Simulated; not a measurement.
# GdIr2, PBE +U: a self-consistent calculation at fixed positions

Program: an electronic-structure code (development build), plane waves with its own PAW datasets. The cell is a known structure type with other elements put in, at an estimated volume. It was generated, and needn't be a real material.

## Input

Lengths are in Å, energies in eV and positions fractional. Keys for the starting density, mixing and convergence are left out.

```yaml
crystal:
  lattice:
    - [0.0, 4.09432, 0.0]
    - [4.09432, 0.0, 0.0]
    - [2.04716, 2.04716, -4.926166]
  atoms:
    - { symbol: Gd, position: [0.0, 0.0, 0.0] }
    - { symbol: Ir, position: [0.75, 0.25, 0.5] }
    - { symbol: Ir, position: [0.25, 0.75, 0.5] }
kpoints:
  mp_grid: { grid: [5, 5, 4], shift: [0.0, 0.0, 0.5] }
magnetization:
  spin_polarized: false
scf:
  occupations: { method: methfessel_paxton, width: 0.0121 }
hamiltonian:
  pseudopotentials: { kind: paw }
  xc: pbe
  hubbard:
    projectors: all-electron-ortho-atomic
    sites: [{ species: Gd, l: f, u_eff: 4.94 }]
basis:
  ecutwfc: 420
```

## Result

- Free energy: -33193.2510 eV per cell, -11064.4170 eV per atom (its zero depends on the PAW datasets)
- Energy extrapolated to zero smearing: -33193.2510 eV per cell
- Valence electrons: 52
- k-points at the start of the run: 50 (the crystal's symmetry wasn't imposed)
- Spin: not polarised

Electrons near each atom are the smooth valence density's integral over a sphere (radii in Å: Gd 1.40, Ir 1.40). The spheres may overlap, only waves up to 11 Å⁻¹ are summed, and the values aren't ionic charges.

| Atom | Electrons |
|---|---|
| Gd 1 | 15.81 |
| Ir 2 | 15.62 |
| Ir 3 | 15.62 |

Eigenvalues of the Hubbard occupation matrices (for one spin):

- Gd 1 4f: 0.00 0.00 0.00 0.89 0.98 0.99 0.99

Long-wave Fourier components of the smooth valence density, as its integral over the cell times exp(-iG·r), in electrons:

| h k l | d, Å | Re | Im |
|---|---|---|---|
| 0 0 1 | 4.926 | -13.4 | 0.00 |
| 0 1 0 | 3.781 | 12.5 | 0.00 |
| 0 1 1 | 3.781 | 12.5 | 0.00 |
| 1 0 0 | 3.781 | 12.5 | 0.00 |
| 1 0 1 | 3.781 | 12.5 | 0.00 |
| 1 1 1 | 2.895 | -8.76 | 0.00 |
| 1 -1 0 | 2.895 | -8.75 | 0.00 |
| 0 1 2 | 2.562 | 9.14 | 0.00 |
| 0 1 -1 | 2.562 | 9.14 | 0.00 |
| 1 0 2 | 2.562 | 9.14 | 0.00 |
| 1 0 -1 | 2.562 | 9.14 | 0.00 |
| 1 1 0 | 2.496 | 25.0 | 0.00 |
| 1 1 2 | 2.496 | 25.0 | 0.00 |
| 1 -1 1 | 2.496 | 25.0 | 0.00 |

This state isn't known to be the ground state.
